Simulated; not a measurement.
# Mn4Pt4, r2SCAN: a self-consistent calculation at fixed positions

Program: an electronic-structure code (development build), plane waves with its own PAW datasets. The cell is strained, with displaced atoms. It was generated, and needn't be a real material.

## Input

Lengths are in Å, energies in eV and positions fractional. Keys for the starting density, mixing and convergence are left out.

```yaml
crystal:
  lattice:
    - [5.46036, 0.006356, -0.004776]
    - [0.006356, 5.544848, -0.005193]
    - [-0.003099, -0.00337, 3.552082]
  atoms:
    - { symbol: Mn, position: [0.9815, 0.983212, 0.932931] }
    - { symbol: Mn, position: [0.029161, 0.433842, 0.981018] }
    - { symbol: Mn, position: [0.501557, 0.003274, 0.977822] }
    - { symbol: Mn, position: [0.525602, 0.542892, 0.972006] }
    - { symbol: Pt, position: [0.254021, 0.236398, 0.458049] }
    - { symbol: Pt, position: [0.280257, 0.760928, 0.475679] }
    - { symbol: Pt, position: [0.749763, 0.250271, 0.511633] }
    - { symbol: Pt, position: [0.730083, 0.768963, 0.411536] }
kpoints:
  mp_grid: { grid: [4, 3, 5], shift: [0.5, 0.5, 0.5] }
magnetization:
  spin_polarized: false
scf:
  occupations: { method: fermi_dirac }
  lower_state_search: "off"
hamiltonian:
  pseudopotentials: { kind: paw }
  xc: r2scan
basis:
  ecutwfc: 500
```

## Result

- Free energy: -65759.0514 eV per cell, -8219.8814 eV per atom (its zero depends on the PAW datasets)
- Energy extrapolated to zero smearing: -65758.8052 eV per cell
- Valence electrons: 132
- k-points at the start of the run: 30
- Spin: not polarised

Electrons near each atom are the smooth valence density's integral over a sphere (radii in Å: Mn 1.40, Pt 1.40). The spheres may overlap, only waves up to 11 Å⁻¹ are summed, and the values aren't ionic charges.

| Atom | Electrons |
|---|---|
| Mn 1 | 14.85 |
| Mn 2 | 14.81 |
| Mn 3 | 15.10 |
| Mn 4 | 14.97 |
| Pt 5 | 17.32 |
| Pt 6 | 17.33 |
| Pt 7 | 17.30 |
| Pt 8 | 17.47 |

Long-wave Fourier components of the smooth valence density, as its integral over the cell times exp(-iG·r), in electrons:

| h k l | d, Å | Re | Im |
|---|---|---|---|
| 0 1 0 | 5.545 | 5.70 | -0.80 |
| 1 0 0 | 5.460 | -5.35 | 1.53 |
| 1 1 0 | 3.895 | -1.44 | -9.02 |
| 1 -1 0 | 3.886 | 1.61 | 11.3 |
| 0 0 1 | 3.552 | -2.82 | -1.13 |
| 0 1 -1 | 2.994 | -7.17 | -1.00 |
| 0 1 1 | 2.988 | 2.66 | 2.52 |
| 1 0 -1 | 2.980 | 2.74 | -1.28 |
| 1 0 1 | 2.975 | 2.44 | 5.31 |
| 0 2 0 | 2.772 | -4.97 | 5.97 |
| 2 0 0 | 2.730 | -0.82 | -2.84 |
| 1 1 -1 | 2.628 | -2.48 | -10.6 |
| 1 -1 1 | 2.622 | 2.87 | 1.06 |
| 1 -1 -1 | 2.622 | 2.37 | 7.61 |

This state isn't known to be the ground state.
